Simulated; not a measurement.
# AgYb, PBE: a self-consistent calculation at fixed positions

Program: an electronic-structure code (development build), plane waves with its own PAW datasets. The cell is a known structure type with other elements put in, then strained and with its atoms displaced. It was generated, and needn't be a real material.

## Input

Lengths are in Å, energies in eV and positions fractional. Keys for the starting density, mixing and convergence are left out.

```yaml
crystal:
  lattice:
    - [3.463623, 0.007254, -0.079926]
    - [0.007254, 3.486317, -0.002732]
    - [-0.079926, -0.002732, 3.57322]
  atoms:
    - { symbol: Ag, position: [0.460147, 0.480415, 0.505293] }
    - { symbol: Yb, position: [0.991685, 0.008284, 0.051032] }
kpoints:
  mp_grid: { grid: [5, 5, 5], shift: [0.0, 0.0, 0.5] }
magnetization:
  spin_polarized: false
scf:
  occupations: { method: fermi_dirac }
  lower_state_search: "off"
hamiltonian:
  pseudopotentials: { kind: paw }
  xc: pbe
basis:
  ecutwfc: 420
```

## Result

- Free energy: -21385.9874 eV per cell, -10692.9937 eV per atom (its zero depends on the PAW datasets)
- Energy extrapolated to zero smearing: -21385.9274 eV per cell
- Valence electrons: 43
- k-points at the start of the run: 63
- Spin: not polarised

Electrons near each atom are the smooth valence density's integral over a sphere (radii in Å: Ag 1.40, Yb 1.40). The spheres may overlap, only waves up to 11 Å⁻¹ are summed, and the values aren't ionic charges.

| Atom | Electrons |
|---|---|
| Ag 1 | 18.20 |
| Yb 2 | 22.13 |

Long-wave Fourier components of the smooth valence density, as its integral over the cell times exp(-iG·r), in electrons:

| h k l | d, Å | Re | Im |
|---|---|---|---|
| 0 0 1 | 3.570 | 2.98 | -5.23 |
| 0 1 0 | 3.486 | 3.95 | -2.65 |
| 1 0 0 | 3.461 | 4.28 | -2.52 |
| 1 0 -1 | 2.543 | 24.2 | 8.43 |
| 0 1 -1 | 2.496 | 24.6 | 5.53 |
| 0 1 1 | 2.493 | 24.2 | -4.31 |
| 1 1 0 | 2.461 | 24.3 | 3.88 |
| 1 -1 0 | 2.451 | 24.7 | 2.84 |
| 1 0 1 | 2.430 | 23.9 | -1.51 |
| 1 1 -1 | 2.059 | 3.81 | 0.49 |
| 1 -1 -1 | 2.051 | 2.75 | 3.70 |
| 1 1 1 | 1.996 | 3.56 | -6.51 |
| 1 -1 1 | 1.992 | 3.45 | -3.33 |
| 0 0 2 | 1.785 | 15.3 | -6.67 |

This state isn't known to be the ground state.
